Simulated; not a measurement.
# BiPd3, LDA: a self-consistent calculation at fixed positions

Program: an electronic-structure code (development build), plane waves with its own PAW datasets. The system is an isolated atom, molecule or cluster in a periodic box.

## Input

Lengths are in Å, energies in eV and positions fractional. Keys for the starting density, mixing and convergence are left out.

```yaml
crystal:
  lattice:
    - [12.136065, 0.0, 0.0]
    - [0.0, 12.136065, 0.0]
    - [0.0, 0.0, 12.136065]
  atoms:
    - { symbol: Bi, position: [0.5, 0.5, 0.5] }
    - { symbol: Pd, position: [0.577790575, 0.299033675, 0.443143972], spin: 1 }
    - { symbol: Pd, position: [0.299487241, 0.578931063, 0.473602558], spin: 1 }
    - { symbol: Pd, position: [0.444333342, 0.578931063, 0.696965527], spin: 1 }
kpoints:
  mp_grid: { grid: [1, 1, 1], shift: [0.0, 0.0, 0.0] }
magnetization:
  spin_polarized: true
scf:
  occupations: { method: fermi_dirac }
hamiltonian:
  pseudopotentials: { kind: paw }
  xc: lda
basis:
  ecutwfc: 420
```

## Result

- Free energy: -32608.9092 eV per cell, -8152.2273 eV per atom (its zero depends on the PAW datasets)
- Energy extrapolated to zero smearing: -32608.7851 eV per cell
- Valence electrons: 69
- k-points at the start of the run: 1
- Spin: collinear, with every site's spin moment under 0.01 μB

Electrons near each atom are the smooth valence density's integral over a sphere (radii in Å: Bi 1.40, Pd 1.40). The spheres may overlap, only waves up to 11 Å⁻¹ are summed, and the values aren't ionic charges.

| Atom | Electrons |
|---|---|
| Bi 1 | 12.81 |
| Pd 2 | 17.00 |
| Pd 3 | 17.01 |
| Pd 4 | 17.00 |

Long-wave Fourier components of the smooth valence density, as its integral over the cell times exp(-iG·r), in electrons:

| h k l | d, Å | Re | Im |
|---|---|---|---|
| 0 0 1 | 12.136 | -53.7 | 7.59 |
| 0 1 0 | 12.136 | -50.4 | -0.08 |
| 1 0 0 | 12.136 | -51.5 | -14.5 |
| 0 1 1 | 8.582 | 26.2 | -5.32 |
| 0 1 -1 | 8.582 | 50.1 | 14.4 |
| 1 0 1 | 8.582 | 43.8 | 1.49 |
| 1 0 -1 | 8.582 | 32.5 | 19.4 |
| 1 1 0 | 8.582 | 54.9 | 21.1 |
| 1 -1 0 | 8.582 | 18.9 | 12.7 |
| 1 1 1 | 7.007 | -33.2 | -11.9 |
| 1 1 -1 | 7.007 | -49.4 | -30.5 |
| 1 -1 1 | 7.007 | -25.7 | 6.90 |
| 1 -1 -1 | 7.007 | 3.66 | -16.7 |
| 0 0 2 | 6.068 | 27.2 | 5.52 |

This state isn't known to be the ground state.
